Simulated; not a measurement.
# Bi2YIO4BaF6Cr, a composed functional +U: a self-consistent calculation at fixed positions

Program: an electronic-structure code (development build), plane waves with its own PAW datasets. The cell is a stack of two films. It was generated, and needn't be a real material.

## Input

Lengths are in Å, energies in eV and positions fractional. Keys for the starting density, mixing and convergence are left out.

```yaml
crystal:
  lattice:
    - [4.335592, -0.083958, -0.055534]
    - [-0.419328, 4.355963, 0.043941]
    - [-0.173978, 0.124861, 14.322766]
  atoms:
    - { symbol: Bi, position: [0.380366, 0.593959, 0.069074] }
    - { symbol: Bi, position: [0.385499, 0.631957, 0.360521] }
    - { symbol: "Y", position: [0.889766, 0.104257, 0.200719] }
    - { symbol: I, position: [0.91809, 0.126817, 0.49892] }
    - { symbol: O, position: [0.392029, 0.123993, 0.136851] }
    - { symbol: O, position: [0.888178, 0.621567, 0.122282] }
    - { symbol: O, position: [0.409284, 0.091076, 0.292077] }
    - { symbol: O, position: [0.868545, 0.603324, 0.28354] }
    - { symbol: Ba, position: [0.439275, 0.312715, 0.602789] }
    - { symbol: F, position: [0.164349, 0.019082, 0.775709] }
    - { symbol: F, position: [0.724892, 0.96028, 0.934045] }
    - { symbol: F, position: [0.079599, 0.591432, 0.932175] }
    - { symbol: F, position: [0.616503, 0.465575, 0.868113] }
    - { symbol: F, position: [0.628175, 0.898423, 0.713607] }
    - { symbol: F, position: [0.039577, 0.535509, 0.713442] }
    - { symbol: Cr, position: [0.875818, 0.73309, 0.820119] }
kpoints:
  mp_grid: { grid: [4, 4, 2], shift: [0.5, 0.0, 0.0] }
magnetization:
  spin_polarized: true
scf:
  occupations: { method: fermi_dirac }
hamiltonian:
  pseudopotentials: { kind: paw }
  xc: { exchange: b88, correlation: lda }
  hubbard:
    projectors: all-electron-ortho-atomic
    sites: [{ species: Cr, l: d, u_eff: 5.91 }]
total_charge: 1
basis:
  ecutwfc: 420
```

## Result

- Free energy: -53255.0476 eV per cell, -3328.4405 eV per atom (its zero depends on the PAW datasets)
- Energy extrapolated to zero smearing: -53254.9706 eV per cell
- Valence electrons: 147
- k-points at the start of the run: 16
- Spin: collinear
- Total spin moment of the cell: about 1.4 μB

Electrons near each atom are the smooth valence density's integral over a sphere (radii in Å: Bi 1.40, Y 1.40, I 1.40, O 0.95, Ba 1.40, F 0.96, Cr 1.40). The spheres may overlap, only waves up to 11 Å⁻¹ are summed, and the values aren't ionic charges. The spin moments are the program's own, from other spheres that don't overlap.

| Atom | Electrons | Spin moment, μB |
|---|---|---|
| Bi 1 | 12.51 | -0.01 |
| Bi 2 | 12.56 | 0.00 |
| Y 3 | 8.74 | 0.00 |
| I 4 | 15.37 | 0.00 |
| O 5 | 5.64 | -0.11 |
| O 6 | 5.63 | -0.18 |
| O 7 | 5.59 | -0.07 |
| O 8 | 5.57 | -0.11 |
| Ba 9 | 7.51 | 0.00 |
| F 10 | 6.71 | -0.13 |
| F 11 | 6.62 | -0.13 |
| F 12 | 6.72 | -0.04 |
| F 13 | 6.75 | -0.10 |
| F 14 | 6.71 | -0.04 |
| F 15 | 6.72 | -0.03 |
| Cr 16 | 14.54 | 1.75 |

Eigenvalues of the Hubbard occupation matrices (spin up; spin down):

- Cr 16 3d: 0.30 0.37 0.44 0.97 0.97; 0.06 0.12 0.13 0.20 0.29

Long-wave Fourier components of the smooth valence density, as its integral over the cell times exp(-iG·r), in electrons:

| h k l | d, Å | Re | Im |
|---|---|---|---|
| 0 0 1 | 14.318 | 9.59 | 1.83 |
| 0 0 2 | 7.159 | -13.1 | 6.73 |
| 0 0 3 | 4.773 | -12.9 | -6.98 |
| 0 1 0 | 4.347 | -4.09 | 13.6 |
| 1 0 0 | 4.307 | 7.85 | 8.73 |
| 0 1 1 | 4.179 | -19.6 | 21.1 |
| 1 0 -1 | 4.151 | 7.99 | -9.71 |
| 0 1 -1 | 4.139 | -4.08 | 17.6 |
| 1 0 1 | 4.098 | -12.6 | 14.3 |
| 0 1 2 | 3.744 | -20.7 | -15.8 |
| 1 0 -2 | 3.728 | 4.36 | -5.58 |
| 0 1 -2 | 3.688 | 12.9 | -6.58 |
| 1 0 2 | 3.654 | -9.38 | 1.71 |
| 0 0 4 | 3.579 | -1.38 | -8.31 |

This state isn't known to be the ground state.
